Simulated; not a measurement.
# KAg2PHg4, r2SCAN: a self-consistent calculation at fixed positions

Program: an electronic-structure code (development build), plane waves with its own PAW datasets. The cell is a known structure type with other elements put in, at an estimated volume. It was generated, and needn't be a real material.

## Input

Lengths are in Å, energies in eV and positions fractional. Keys for the starting density, mixing and convergence are left out.

```yaml
crystal:
  lattice:
    - [-3.414631, 3.414631, 4.196588]
    - [3.414631, -3.414631, 4.196588]
    - [3.414631, 3.414631, -4.196588]
  atoms:
    - { symbol: K, position: [0.5, 0.5, 0.0] }
    - { symbol: Ag, position: [0.75, 0.25, 0.5] }
    - { symbol: Ag, position: [0.25, 0.75, 0.5] }
    - { symbol: P, position: [0.0, 0.0, 0.0] }
    - { symbol: Hg, position: [0.32111, 0.32111, 0.36262] }
    - { symbol: Hg, position: [0.67889, 0.04151, 0.0] }
    - { symbol: Hg, position: [0.95849, 0.95849, 0.63738] }
    - { symbol: Hg, position: [0.04151, 0.67889, 0.0] }
kpoints:
  mp_grid: { grid: [4, 4, 4], shift: [0.0, 0.0, 0.0] }
magnetization:
  spin_polarized: false
scf:
  occupations: { method: fermi_dirac }
  lower_state_search: "off"
hamiltonian:
  pseudopotentials: { kind: paw }
  xc: r2scan
basis:
  ecutwfc: 500
```

## Result

- Free energy: -72814.8513 eV per cell, -9101.8564 eV per atom (its zero depends on the PAW datasets)
- Energy extrapolated to zero smearing: -72814.7848 eV per cell
- Valence electrons: 132
- k-points at the start of the run: 13
- Spin: not polarised

Electrons near each atom are the smooth valence density's integral over a sphere (radii in Å: K 1.40, Ag 1.40, P 1.39, Hg 1.40). The spheres may overlap, only waves up to 11 Å⁻¹ are summed, and the values aren't ionic charges.

| Atom | Electrons |
|---|---|
| K 1 | 7.86 |
| Ag 2 | 18.15 |
| Ag 3 | 18.15 |
| P 4 | 6.55 |
| Hg 5 | 18.94 |
| Hg 6 | 18.94 |
| Hg 7 | 18.94 |
| Hg 8 | 18.94 |

Long-wave Fourier components of the smooth valence density, as its integral over the cell times exp(-iG·r), in electrons:

| h k l | d, Å | Re | Im |
|---|---|---|---|
| 0 1 0 | 5.297 | 14.6 | 0.00 |
| 0 1 -1 | 5.297 | 14.6 | 0.00 |
| 1 0 0 | 5.297 | 14.6 | 0.00 |
| 1 0 -1 | 5.297 | 14.6 | 0.00 |
| 1 -1 0 | 4.829 | -10.4 | 0.00 |
| 0 0 1 | 4.829 | -10.4 | 0.00 |
| 1 1 -1 | 4.197 | -32.7 | 0.00 |
| 1 -1 -1 | 3.415 | -0.48 | 0.00 |
| 1 -1 1 | 3.415 | -0.48 | 0.00 |
| 0 2 -1 | 3.168 | 31.9 | -42.3 |
| 1 1 -2 | 3.168 | 31.9 | 42.3 |
| 2 0 -1 | 3.168 | 31.9 | -42.3 |
| 1 1 0 | 3.168 | 31.9 | 42.3 |
| 2 -1 -1 | 2.870 | -11.5 | -25.4 |

This state isn't known to be the ground state.
